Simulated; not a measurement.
# H4Th2, PBE: a self-consistent calculation at fixed positions

Program: an electronic-structure code (development build), plane waves with its own PAW datasets. The cell is a known structure type with other elements put in, at an estimated volume. It was generated, and needn't be a real material.

## Input

Lengths are in Å, energies in eV and positions fractional. Keys for the starting density, mixing and convergence are left out.

```yaml
crystal:
  lattice:
    - [0.0, 3.492379, 3.492379]
    - [3.492379, 0.0, 3.492379]
    - [3.492379, 3.492379, 0.0]
  atoms:
    - { symbol: H, position: [0.625, 0.625, 0.625] }
    - { symbol: H, position: [0.125, 0.625, 0.625] }
    - { symbol: H, position: [0.625, 0.625, 0.125] }
    - { symbol: H, position: [0.625, 0.125, 0.625] }
    - { symbol: Th, position: [0.0, 0.0, 0.0] }
    - { symbol: Th, position: [0.25, 0.25, 0.25] }
kpoints:
  mp_grid: { grid: [5, 5, 5], shift: [0.0, 0.0, 0.0] }
magnetization:
  spin_polarized: false
scf:
  occupations: { method: fermi_dirac }
  lower_state_search: "off"
hamiltonian:
  pseudopotentials: { kind: paw }
  xc: pbe
basis:
  ecutwfc: 420
```

## Result

- Free energy: -26526.3121 eV per cell, -4421.0520 eV per atom (its zero depends on the PAW datasets)
- Energy extrapolated to zero smearing: -26526.2272 eV per cell
- Valence electrons: 28
- k-points at the start of the run: 10
- Spin: not polarised

Electrons near each atom are the smooth valence density's integral over a sphere (radii in Å: H 0.66, Th 1.40). The spheres may overlap, only waves up to 11 Å⁻¹ are summed, and the values aren't ionic charges.

| Atom | Electrons |
|---|---|
| H 1 | 0.54 |
| H 2 | 0.54 |
| H 3 | 0.54 |
| H 4 | 0.54 |
| Th 5 | 8.81 |
| Th 6 | 8.81 |

Long-wave Fourier components of the smooth valence density, as its integral over the cell times exp(-iG·r), in electrons:

| h k l | d, Å | Re | Im |
|---|---|---|---|
| 0 0 1 | 4.033 | 5.00 | -5.00 |
| 0 1 0 | 4.033 | 5.00 | -5.00 |
| 1 0 0 | 4.033 | 5.00 | -5.00 |
| 1 1 1 | 4.033 | 5.00 | 5.00 |
| 0 1 -1 | 2.470 | 4.76 | 0.00 |
| 1 0 -1 | 2.470 | 4.76 | 0.00 |
| 1 1 2 | 2.470 | 4.76 | 0.00 |
| 1 -1 0 | 2.470 | 4.76 | 0.00 |
| 1 2 1 | 2.470 | 4.76 | 0.00 |
| 2 1 1 | 2.470 | 4.76 | 0.00 |
| 0 1 2 | 2.106 | 1.89 | 1.89 |
| 0 2 1 | 2.106 | 1.89 | 1.89 |
| 1 0 2 | 2.106 | 1.89 | 1.89 |
| 1 1 -1 | 2.106 | 1.89 | -1.89 |

This state isn't known to be the ground state.
